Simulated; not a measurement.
# PO, PBE: a self-consistent calculation at fixed positions

Program: an electronic-structure code (development build), plane waves with its own PAW datasets. The system is an isolated atom, molecule or cluster in a periodic box.

## Input

Lengths are in Å, energies in eV and positions fractional. Keys for the starting density, mixing and convergence are left out.

```yaml
crystal:
  lattice:
    - [9.488279, 0.0, 0.0]
    - [0.0, 6.692554, 0.0]
    - [0.0, 0.0, 8.180153]
  atoms:
    - { symbol: P, position: [0.578872, 0.426446, 0.496547] }
    - { symbol: O, position: [0.536351, 0.632486, 0.536727] }
kpoints:
  mp_grid: { grid: [1, 1, 1], shift: [0.0, 0.0, 0.0] }
magnetization:
  spin_polarized: false
scf:
  occupations: { method: fermi_dirac }
  lower_state_search: "off"
hamiltonian:
  pseudopotentials: { kind: paw }
  xc: pbe
basis:
  ecutwfc: 420
```

## Result

- Free energy: -1320.7095 eV per cell, -660.3547 eV per atom (its zero depends on the PAW datasets)
- Energy extrapolated to zero smearing: -1320.5970 eV per cell
- Valence electrons: 11
- k-points at the start of the run: 1
- Spin: not polarised

Electrons near each atom are the smooth valence density's integral over a sphere (radii in Å: P 1.39, O 0.95). The spheres may overlap, only waves up to 11 Å⁻¹ are summed, and the values aren't ionic charges.

| Atom | Electrons |
|---|---|
| P 1 | 5.55 |
| O 2 | 5.74 |

Long-wave Fourier components of the smooth valence density, as its integral over the cell times exp(-iG·r), in electrons:

| h k l | d, Å | Re | Im |
|---|---|---|---|
| 1 0 0 | 9.488 | -9.61 | 3.39 |
| 0 0 1 | 8.180 | -9.89 | 1.27 |
| 0 1 0 | 6.693 | -7.26 | 2.58 |
| 1 0 1 | 6.196 | 8.42 | -4.22 |
| 1 0 -1 | 6.196 | 8.93 | -1.80 |
| 1 1 0 | 5.469 | 6.13 | -5.00 |
| 1 -1 0 | 5.469 | 6.50 | 0.39 |
| 0 1 1 | 5.180 | 5.55 | -3.27 |
| 0 1 -1 | 5.180 | 7.52 | -1.73 |
| 2 0 0 | 4.744 | 6.54 | -4.96 |
| 1 1 1 | 4.546 | -4.42 | 5.15 |
| 1 1 -1 | 4.546 | -6.56 | 4.11 |
| 1 -1 1 | 4.546 | -6.71 | 0.44 |
| 1 -1 -1 | 4.546 | -5.16 | -1.49 |

This state isn't known to be the ground state.
